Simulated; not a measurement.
# Ga2Pr2, PBE +U: a self-consistent calculation at fixed positions

Program: an electronic-structure code (development build), plane waves with its own PAW datasets. The cell matches entry 1523849 of the Crystallography Open Database, at 0.965 times its volume per atom.

## Input

Lengths are in Å, energies in eV and positions fractional. Keys for the starting density, mixing and convergence are left out.

```yaml
crystal:
  lattice:
    - [2.19981307, 5.59885037, 0.0]
    - [2.19981307, -5.59885037, 0.0]
    - [0.0, 0.0, -4.14564951]
  atoms:
    - { symbol: Ga, position: [0.356, 0.644, 0.75] }
    - { symbol: Ga, position: [0.644, 0.356, 0.25] }
    - { symbol: Pr, position: [0.075, 0.925, 0.75], spin: 2.0 }
    - { symbol: Pr, position: [0.925, 0.075, 0.25], spin: -2.0 }
kpoints:
  mp_grid: { grid: [5, 5, 4], shift: [0.0, 0.0, 0.0] }
magnetization:
  spin_polarized: true
scf:
  occupations: { method: gaussian, width: 0.0142 }
hamiltonian:
  pseudopotentials: { kind: paw }
  xc: pbe
  hubbard:
    projectors: all-electron-ortho-atomic
    sites: [{ species: Pr, l: f, u_eff: 4.49 }]
basis:
  ecutwfc: 420
```

## Result

- Free energy: -21433.3992 eV per cell, -5358.3498 eV per atom (its zero depends on the PAW datasets)
- Energy extrapolated to zero smearing: -21433.3988 eV per cell
- Valence electrons: 52
- k-points at the start of the run: 51 (the crystal's symmetry wasn't imposed)
- Spin: collinear
- Total spin moment of the cell: about 0.0 μB

Electrons near each atom are the smooth valence density's integral over a sphere (radii in Å: Ga 1.40, Pr 1.40). The spheres may overlap, only waves up to 11 Å⁻¹ are summed, and the values aren't ionic charges. The spin moments are the program's own, from other spheres that don't overlap.

| Atom | Electrons | Spin moment, μB |
|---|---|---|
| Ga 1 | 11.88 | -0.01 |
| Ga 2 | 11.88 | 0.01 |
| Pr 3 | 10.77 | 1.96 |
| Pr 4 | 10.77 | -1.96 |

Long-wave Fourier components of the smooth valence density, as its integral over the cell times exp(-iG·r), in electrons:

| h k l | d, Å | Re | Im |
|---|---|---|---|
| 1 -1 0 | 5.599 | 6.25 | 0.00 |
| 0 1 0 | 4.095 | 1.27 | 0.00 |
| 1 0 0 | 4.095 | 1.28 | 0.00 |
| 1 -1 1 | 3.332 | -8.35 | 0.00 |
| 1 -1 -1 | 3.332 | 8.35 | 0.00 |
| 0 1 1 | 2.913 | -18.7 | 0.00 |
| 0 1 -1 | 2.913 | 18.7 | 0.00 |
| 1 0 1 | 2.913 | 18.7 | 0.00 |
| 1 0 -1 | 2.913 | -18.7 | 0.00 |
| 1 -2 0 | 2.846 | 17.7 | 0.00 |
| 2 -1 0 | 2.846 | 17.7 | 0.00 |
| 2 -2 0 | 2.799 | -18.3 | 0.00 |
| 1 -2 1 | 2.346 | 13.6 | 0.00 |
| 1 -2 -1 | 2.346 | -13.6 | 0.00 |

This state isn't known to be the ground state. An open f shell has many self-consistent states, and a run often ends in a higher one.
